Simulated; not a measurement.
# Li2Ti4O8, r2SCAN: a self-consistent calculation at fixed positions

Program: an electronic-structure code (development build), plane waves with its own PAW datasets. The cell is strained, with displaced atoms. It was generated, and needn't be a real material.

## Input

Lengths are in Å, energies in eV and positions fractional. Keys for the starting density, mixing and convergence are left out.

```yaml
crystal:
  lattice:
    - [0.041551, 4.314133, 4.214543]
    - [4.246485, 0.01443, 4.241664]
    - [4.225813, 4.320583, 0.035102]
  atoms:
    - { symbol: Li, position: [0.991087, 0.012245, 0.997463] }
    - { symbol: Li, position: [0.284292, 0.253808, 0.229142] }
    - { symbol: Ti, position: [0.644585, 0.601051, 0.665485] }
    - { symbol: Ti, position: [0.106106, 0.666296, 0.63052] }
    - { symbol: Ti, position: [0.637757, 0.660135, 0.110935] }
    - { symbol: Ti, position: [0.611378, 0.125159, 0.621736] }
    - { symbol: O, position: [0.417017, 0.384537, 0.378388] }
    - { symbol: O, position: [0.402268, 0.878366, 0.863398] }
    - { symbol: O, position: [0.35997, 0.374775, 0.847] }
    - { symbol: O, position: [0.861224, 0.435857, 0.842025] }
    - { symbol: O, position: [0.821408, 0.383651, 0.423522] }
    - { symbol: O, position: [0.845961, 0.84728, 0.847747] }
    - { symbol: O, position: [0.39009, 0.807737, 0.442275] }
    - { symbol: O, position: [0.866233, 0.821262, 0.448719] }
kpoints:
  mp_grid: { grid: [4, 4, 4], shift: [0.5, 0.5, 0.5] }
magnetization:
  spin_polarized: false
scf:
  occupations: { method: fermi_dirac }
  lower_state_search: "off"
hamiltonian:
  pseudopotentials: { kind: paw }
  xc: r2scan
basis:
  ecutwfc: 500
```

## Result

- Free energy: -14995.5709 eV per cell, -1071.1122 eV per atom (its zero depends on the PAW datasets)
- Energy extrapolated to zero smearing: -14995.4934 eV per cell
- Valence electrons: 102
- k-points at the start of the run: 32
- Spin: not polarised

Electrons near each atom are the smooth valence density's integral over a sphere (radii in Å: Li 1.40, Ti 1.40, O 0.95). The spheres may overlap, only waves up to 11 Å⁻¹ are summed, and the values aren't ionic charges.

| Atom | Electrons |
|---|---|
| Li 1 | 2.86 |
| Li 2 | 3.13 |
| Ti 3 | 12.44 |
| Ti 4 | 12.63 |
| Ti 5 | 11.98 |
| Ti 6 | 11.95 |
| O 7 | 5.75 |
| O 8 | 5.79 |
| O 9 | 5.76 |
| O 10 | 5.91 |
| O 11 | 5.76 |
| O 12 | 6.06 |
| O 13 | 5.81 |
| O 14 | 5.88 |

Long-wave Fourier components of the smooth valence density, as its integral over the cell times exp(-iG·r), in electrons:

| h k l | d, Å | Re | Im |
|---|---|---|---|
| 1 1 1 | 4.937 | -15.7 | -16.0 |
| 0 1 0 | 4.915 | -14.4 | 17.5 |
| 0 0 1 | 4.881 | -14.6 | 20.9 |
| 1 0 0 | 4.872 | -14.3 | 16.7 |
| 1 0 1 | 4.310 | -3.51 | 0.08 |
| 0 1 1 | 4.215 | -2.96 | -0.43 |
| 1 1 0 | 4.210 | -3.97 | 0.43 |
| 1 1 2 | 3.021 | 5.93 | -0.76 |
| 2 1 1 | 3.014 | 5.62 | 1.93 |
| 0 1 -1 | 3.009 | 6.80 | 0.28 |
| 1 -1 0 | 3.006 | 5.11 | -6.97 |
| 1 2 1 | 3.001 | 4.26 | -5.77 |
| 1 0 -1 | 2.957 | 4.87 | -2.69 |
| 2 1 2 | 2.596 | 3.95 | -11.9 |

This state isn't known to be the ground state.
